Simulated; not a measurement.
# Zn2Yb2Sb2, r2SCAN: a self-consistent calculation at fixed positions

Program: an electronic-structure code (development build), plane waves with its own PAW datasets. The cell is a known structure type with other elements put in, then strained and with its atoms displaced. It was generated, and needn't be a real material.

## Input

Lengths are in Å, energies in eV and positions fractional. Keys for the starting density, mixing and convergence are left out.

```yaml
crystal:
  lattice:
    - [4.566806, -0.115754, -0.050095]
    - [-2.383649, 3.961491, 0.108663]
    - [-0.081268, 0.156634, 7.259675]
  atoms:
    - { symbol: Zn, position: [0.339828, 0.677386, 0.989235] }
    - { symbol: Zn, position: [0.549626, 0.282968, 0.45573] }
    - { symbol: Yb, position: [0.898121, 0.997462, 0.177022] }
    - { symbol: Yb, position: [0.96917, 0.924842, 0.650903] }
    - { symbol: Sb, position: [0.305826, 0.612689, 0.400877] }
    - { symbol: Sb, position: [0.710901, 0.276766, 0.885012] }
kpoints:
  mp_grid: { grid: [5, 5, 3], shift: [0.0, 0.0, 0.0] }
magnetization:
  spin_polarized: false
scf:
  occupations: { method: fermi_dirac, width: 0.0335 }
  lower_state_search: standard
hamiltonian:
  pseudopotentials: { kind: paw }
  xc: r2scan
basis:
  ecutwfc: 500
```

## Result

- Free energy: -47262.5604 eV per cell, -7877.0934 eV per atom (its zero depends on the PAW datasets)
- Energy extrapolated to zero smearing: -47262.5526 eV per cell
- Valence electrons: 102
- k-points at the start of the run: 38
- Spin: not polarised

Electrons near each atom are the smooth valence density's integral over a sphere (radii in Å: Zn 1.40, Yb 1.40, Sb 1.40). The spheres may overlap, only waves up to 11 Å⁻¹ are summed, and the values aren't ionic charges.

| Atom | Electrons |
|---|---|
| Zn 1 | 11.56 |
| Zn 2 | 11.57 |
| Yb 3 | 22.30 |
| Yb 4 | 22.18 |
| Sb 5 | 13.44 |
| Sb 6 | 13.41 |

Long-wave Fourier components of the smooth valence density, as its integral over the cell times exp(-iG·r), in electrons:

| h k l | d, Å | Re | Im |
|---|---|---|---|
| 0 0 1 | 7.253 | -3.53 | -3.13 |
| 1 -1 0 | 4.026 | 13.8 | 10.5 |
| 0 1 0 | 3.897 | 19.3 | 4.43 |
| 1 0 0 | 3.853 | 12.8 | 10.0 |
| 0 0 2 | 3.627 | 4.84 | -5.61 |
| 1 -1 -1 | 3.581 | -30.5 | 16.7 |
| 0 1 1 | 3.495 | 2.31 | -0.13 |
| 1 -1 1 | 3.462 | 7.00 | 10.3 |
| 1 0 1 | 3.408 | -3.23 | 11.0 |
| 1 0 -1 | 3.398 | 4.22 | 3.32 |
| 0 1 -1 | 3.374 | 0.36 | -0.87 |
| 1 -1 -2 | 2.750 | -21.7 | 33.3 |
| 0 1 2 | 2.713 | -7.83 | -35.0 |
| 1 0 2 | 2.646 | -14.8 | -45.1 |

This state isn't known to be the ground state.
